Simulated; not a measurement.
# P2Tm, a composed functional: a self-consistent calculation at fixed positions

Program: an electronic-structure code (development build), plane waves with its own PAW datasets. The cell is a known structure type with other elements put in, at an estimated volume. It was generated, and needn't be a real material.

## Input

Lengths are in Å, energies in eV and positions fractional. Keys for the starting density, mixing and convergence are left out.

```yaml
crystal:
  lattice:
    - [1.88888, 3.271631, 0.0]
    - [-1.88888, 3.271631, 0.0]
    - [0.0, 0.0, 4.346053]
  atoms:
    - { symbol: P, position: [0.3333, 0.3334, 0.5] }
    - { symbol: P, position: [0.6666, 0.6667, 0.5] }
    - { symbol: Tm, position: [0.0, 0.0, 0.0] }
kpoints:
  mp_grid: { grid: [6, 6, 4], shift: [0.0, 0.0, 0.0] }
magnetization:
  spin_polarized: false
scf:
  occupations: { method: fermi_dirac }
  lower_state_search: standard
hamiltonian:
  pseudopotentials: { kind: paw }
  xc: { exchange: r2scan, correlation: pbesol }
basis:
  ecutwfc: 500
```

## Result

- Free energy: -14457.9204 eV per cell, -4819.3068 eV per atom (its zero depends on the PAW datasets)
- Energy extrapolated to zero smearing: -14457.7868 eV per cell
- Valence electrons: 33
- k-points at the start of the run: 76 (the crystal's symmetry wasn't imposed)
- Spin: not polarised

Electrons near each atom are the smooth valence density's integral over a sphere (radii in Å: P 1.39, Tm 1.40). The spheres may overlap, only waves up to 11 Å⁻¹ are summed, and the values aren't ionic charges.

| Atom | Electrons |
|---|---|
| P 1 | 5.19 |
| P 2 | 5.19 |
| Tm 3 | 20.88 |

Long-wave Fourier components of the smooth valence density, as its integral over the cell times exp(-iG·r), in electrons:

| h k l | d, Å | Re | Im |
|---|---|---|---|
| 0 0 1 | 4.346 | 12.5 | 0.00 |
| 0 1 0 | 3.272 | 14.4 | 0.00 |
| 1 0 0 | 3.272 | 14.4 | 0.00 |
| 1 1 0 | 3.272 | 14.4 | 0.00 |
| 0 1 1 | 2.614 | 15.7 | 0.00 |
| 0 1 -1 | 2.614 | 15.7 | 0.00 |
| 1 0 1 | 2.614 | 15.7 | 0.00 |
| 1 0 -1 | 2.614 | 15.7 | 0.00 |
| 1 1 1 | 2.614 | 15.7 | 0.00 |
| 1 1 -1 | 2.614 | 15.7 | 0.00 |
| 0 0 2 | 2.173 | 13.5 | 0.00 |
| 1 -1 0 | 1.889 | 11.5 | 0.00 |
| 1 2 0 | 1.889 | 11.5 | 0.00 |
| 2 1 0 | 1.889 | 11.5 | 0.00 |

This state isn't known to be the ground state.
